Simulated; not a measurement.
# Cd6Mo2N8, r2SCAN: a self-consistent calculation at fixed positions

Program: an electronic-structure code (development build), plane waves with its own PAW datasets. The cell is a known structure type with other elements put in, then strained and with its atoms displaced. It was generated, and needn't be a real material.

## Input

Lengths are in Å, energies in eV and positions fractional. Keys for the starting density, mixing and convergence are left out.

```yaml
crystal:
  lattice:
    - [7.310024, 0.003764, -0.012427]
    - [0.00326, 6.337565, -0.013785]
    - [-0.010079, -0.012907, 5.934622]
  atoms:
    - { symbol: Cd, position: [0.21534, 0.833987, 0.650395] }
    - { symbol: Cd, position: [0.243553, 0.163376, 0.194789] }
    - { symbol: Cd, position: [0.767144, 0.84352, 0.649477] }
    - { symbol: Cd, position: [0.765161, 0.174745, 0.112637] }
    - { symbol: Cd, position: [0.022814, 0.349232, 0.675444] }
    - { symbol: Cd, position: [0.477245, 0.701292, 0.154941] }
    - { symbol: Mo, position: [0.019961, 0.664401, 0.16117] }
    - { symbol: Mo, position: [0.48058, 0.319367, 0.673341] }
    - { symbol: "N", position: [0.742882, 0.817173, 0.02767] }
    - { symbol: "N", position: [0.73732, 0.144542, 0.583297] }
    - { symbol: "N", position: [0.242854, 0.815393, 0.007148] }
    - { symbol: "N", position: [0.272156, 0.160087, 0.565914] }
    - { symbol: "N", position: [0.972649, 0.277852, 0.117434] }
    - { symbol: "N", position: [0.520211, 0.709398, 0.607716] }
    - { symbol: "N", position: [0.990039, 0.706412, 0.604662] }
    - { symbol: "N", position: [0.509939, 0.315502, 0.095947] }
kpoints:
  mp_grid: { grid: [3, 3, 3], shift: [0.0, 0.5, 0.0] }
magnetization:
  spin_polarized: false
scf:
  occupations: { method: gaussian, width: 0.0686 }
  lower_state_search: "off"
hamiltonian:
  pseudopotentials: { kind: paw }
  xc: r2scan
basis:
  ecutwfc: 500
```

## Result

- Free energy: -62602.7184 eV per cell, -3912.6699 eV per atom (its zero depends on the PAW datasets)
- Energy extrapolated to zero smearing: -62602.7176 eV per cell
- Valence electrons: 188
- k-points at the start of the run: 14
- Spin: not polarised

Electrons near each atom are the smooth valence density's integral over a sphere (radii in Å: Cd 1.40, Mo 1.40, N 1.02). The spheres may overlap, only waves up to 11 Å⁻¹ are summed, and the values aren't ionic charges.

| Atom | Electrons |
|---|---|
| Cd 1 | 19.28 |
| Cd 2 | 18.82 |
| Cd 3 | 19.56 |
| Cd 4 | 19.67 |
| Cd 5 | 18.60 |
| Cd 6 | 18.77 |
| Mo 7 | 12.07 |
| Mo 8 | 12.26 |
| N 9 | 4.58 |
| N 10 | 4.65 |
| N 11 | 4.77 |
| N 12 | 4.87 |
| N 13 | 5.09 |
| N 14 | 4.57 |
| N 15 | 4.96 |
| N 16 | 4.61 |

Long-wave Fourier components of the smooth valence density, as its integral over the cell times exp(-iG·r), in electrons:

| h k l | d, Å | Re | Im |
|---|---|---|---|
| 1 0 0 | 7.310 | 7.30 | -5.90 |
| 0 1 0 | 6.338 | 13.5 | 2.17 |
| 0 0 1 | 5.935 | 2.29 | 5.21 |
| 1 1 0 | 4.791 | -0.27 | -4.33 |
| 1 -1 0 | 4.786 | -2.44 | 10.7 |
| 1 0 -1 | 4.615 | -3.09 | -5.58 |
| 1 0 1 | 4.600 | -12.3 | 18.5 |
| 0 1 -1 | 4.341 | 8.91 | -6.69 |
| 0 1 1 | 4.322 | -12.9 | -8.02 |
| 1 1 -1 | 3.738 | 24.5 | 0.53 |
| 1 -1 1 | 3.727 | -4.62 | 6.01 |
| 1 -1 -1 | 3.724 | -10.4 | 10.1 |
| 1 1 1 | 3.718 | 1.53 | -9.94 |
| 2 0 0 | 3.655 | -11.9 | -1.45 |

This state isn't known to be the ground state.
